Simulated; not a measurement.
# Si4Cu4Nb4Ta, r2SCAN: a self-consistent calculation at fixed positions

Program: an electronic-structure code (development build), plane waves with its own PAW datasets. The cell is a crystal's, with a point defect. It was generated, and needn't be a real material.

## Input

Lengths are in Å, energies in eV and positions fractional. Keys for the starting density, mixing and convergence are left out.

```yaml
crystal:
  lattice:
    - [-0.000825, 5.5e-05, 3.693764]
    - [5.233164, -5.2332, 1.845636]
    - [5.226505, 5.225717, -1.847972]
  atoms:
    - { symbol: Si, position: [0.209811, 0.214233, 0.691463] }
    - { symbol: Si, position: [0.417577, 0.301812, 0.173508] }
    - { symbol: Si, position: [0.730459, 0.771473, 0.298241] }
    - { symbol: Si, position: [0.576975, 0.664127, 0.791712] }
    - { symbol: Cu, position: [0.384727, 0.667037, 0.495641] }
    - { symbol: Cu, position: [0.064387, 0.547565, 0.68765] }
    - { symbol: Cu, position: [0.611649, 0.323665, 0.53895] }
    - { symbol: Cu, position: [0.90878, 0.483338, 0.316241] }
    - { symbol: Nb, position: [0.173469, 0.027299, 0.314031] }
    - { symbol: Nb, position: [0.223427, 0.669497, 0.064129] }
    - { symbol: Ta, position: [0.84903, 0.933988, 0.674383] }
    - { symbol: Nb, position: [0.784325, 0.322536, 0.909374] }
    - { symbol: Nb, position: [0.519146, 0.989819, 0.017126] }
kpoints:
  mp_grid: { grid: [5, 3, 3], shift: [0.0, 0.5, 0.0] }
magnetization:
  spin_polarized: false
scf:
  occupations: { method: fermi_dirac }
  lower_state_search: "off"
hamiltonian:
  pseudopotentials: { kind: paw }
  xc: r2scan
basis:
  ecutwfc: 500
```

## Result

- Free energy: -57283.9611 eV per cell, -4406.4585 eV per atom (its zero depends on the PAW datasets)
- Energy extrapolated to zero smearing: -57283.8931 eV per cell
- Valence electrons: 157
- k-points at the start of the run: 23
- Spin: not polarised

Electrons near each atom are the smooth valence density's integral over a sphere (radii in Å: Si 1.40, Cu 1.40, Nb 1.40, Ta 1.40). The spheres may overlap, only waves up to 11 Å⁻¹ are summed, and the values aren't ionic charges.

| Atom | Electrons |
|---|---|
| Si 1 | 3.77 |
| Si 2 | 3.54 |
| Si 3 | 4.01 |
| Si 4 | 4.07 |
| Cu 5 | 19.02 |
| Cu 6 | 19.20 |
| Cu 7 | 18.85 |
| Cu 8 | 18.85 |
| Nb 9 | 11.22 |
| Nb 10 | 11.26 |
| Ta 11 | 10.90 |
| Nb 12 | 11.34 |
| Nb 13 | 11.32 |

Long-wave Fourier components of the smooth valence density, as its integral over the cell times exp(-iG·r), in electrons:

| h k l | d, Å | Re | Im |
|---|---|---|---|
| 0 1 0 | 7.401 | -31.2 | 5.84 |
| 0 0 1 | 7.391 | -27.5 | 4.29 |
| 0 1 1 | 5.230 | 23.5 | -5.85 |
| 0 1 -1 | 5.229 | 20.2 | 2.54 |
| 0 2 0 | 3.701 | 17.6 | -3.63 |
| 0 0 2 | 3.695 | 9.51 | -7.63 |
| 1 0 -1 | 3.483 | 9.66 | -1.47 |
| 1 0 0 | 3.483 | 4.47 | 2.20 |
| 1 1 -1 | 3.483 | 8.32 | -4.72 |
| 1 1 0 | 3.482 | 10.3 | 1.12 |
| 0 2 1 | 3.309 | -1.45 | -5.30 |
| 0 2 -1 | 3.309 | 3.01 | 9.60 |
| 0 1 2 | 3.306 | 9.92 | -0.38 |
| 0 1 -2 | 3.306 | -6.16 | 0.34 |

This state isn't known to be the ground state.
